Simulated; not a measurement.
# Cs2Gd2S4, LDA +U: a self-consistent calculation at fixed positions

Program: an electronic-structure code (development build), plane waves with its own PAW datasets. The cell matches entry 4004081 of the Crystallography Open Database, at 0.974 times its volume per atom.

## Input

Lengths are in Å, energies in eV and positions fractional. Keys for the starting density, mixing and convergence are left out.

```yaml
crystal:
  lattice:
    - [2.04049294, -1.17808429, 15.88607339]
    - [-2.04049294, 1.17807438, 7.9430367]
    - [2.04049294, 3.53423305, 0.0]
  symmetry: { detect: false, time_reversal: true }
  atoms:
    - { symbol: Cs, position: [0.0, 0.0, 0.0] }
    - { symbol: Cs, position: [0.5, 0.0, 0.5] }
    - { symbol: Gd, position: [0.0, 0.5, 0.5], spin: 7.0 }
    - { symbol: Gd, position: [0.5, 0.5, 0.0], spin: 7.0 }
    - { symbol: S, position: [0.2336, 0.2336, 0.0] }
    - { symbol: S, position: [0.7336, 0.2336, 0.5] }
    - { symbol: S, position: [0.2664, 0.7664, 0.5] }
    - { symbol: S, position: [0.7664, 0.7664, 0.0] }
kpoints:
  mp_grid: { grid: [3, 5, 5], shift: [0.5, 0.0, 0.0] }
magnetization:
  spin_polarized: true
scf:
  occupations: { method: fermi_dirac, width: 0.0959 }
  lower_state_search: standard
hamiltonian:
  pseudopotentials: { kind: paw }
  xc: lda
  hubbard:
    projectors: all-electron-ortho-atomic
    sites: [{ species: Gd, l: f, u_eff: 6.83 }]
basis:
  ecutwfc: 420
```

## Result

- Free energy: -32756.0408 eV per cell, -4094.5051 eV per atom (its zero depends on the PAW datasets)
- Energy extrapolated to zero smearing: -32756.0408 eV per cell
- Valence electrons: 78
- k-points at the start of the run: 38
- Spin: collinear
- Total spin moment of the cell: about 0.0 μB

Electrons near each atom are the smooth valence density's integral over a sphere (radii in Å: Cs 1.40, Gd 1.40, S 1.32). The spheres may overlap, only waves up to 11 Å⁻¹ are summed, and the values aren't ionic charges. The spin moments are the program's own, from other spheres that don't overlap.

| Atom | Electrons | Spin moment, μB |
|---|---|---|
| Cs 1 | 6.71 | 0.00 |
| Cs 2 | 6.71 | 0.00 |
| Gd 3 | 15.59 | 7.00 |
| Gd 4 | 15.59 | -7.00 |
| S 5 | 5.32 | -0.01 |
| S 6 | 5.32 | 0.01 |
| S 7 | 5.32 | 0.01 |
| S 8 | 5.32 | -0.01 |

Long-wave Fourier components of the smooth valence density, as its integral over the cell times exp(-iG·r), in electrons:

| h k l | d, Å | Re | Im |
|---|---|---|---|
| 2 1 0 | 7.943 | -24.2 | 0.00 |
| 4 2 0 | 3.971 | 21.7 | 0.00 |
| 0 1 0 | 3.496 | -13.9 | 0.00 |
| 1 0 1 | 3.496 | -13.9 | 0.00 |
| 1 0 -1 | 3.496 | -13.9 | 0.00 |
| 1 1 -1 | 3.388 | 17.6 | 0.00 |
| 2 0 0 | 3.388 | 17.6 | 0.00 |
| 1 1 1 | 3.388 | 17.6 | 0.00 |
| 2 2 0 | 3.040 | 37.2 | 0.00 |
| 3 1 1 | 3.040 | 37.2 | 0.00 |
| 3 1 -1 | 3.040 | 37.2 | 0.00 |
| 3 2 -1 | 2.839 | -9.68 | 0.00 |
| 4 1 0 | 2.839 | -9.68 | 0.00 |
| 3 2 1 | 2.839 | -9.68 | 0.00 |

This state isn't known to be the ground state.
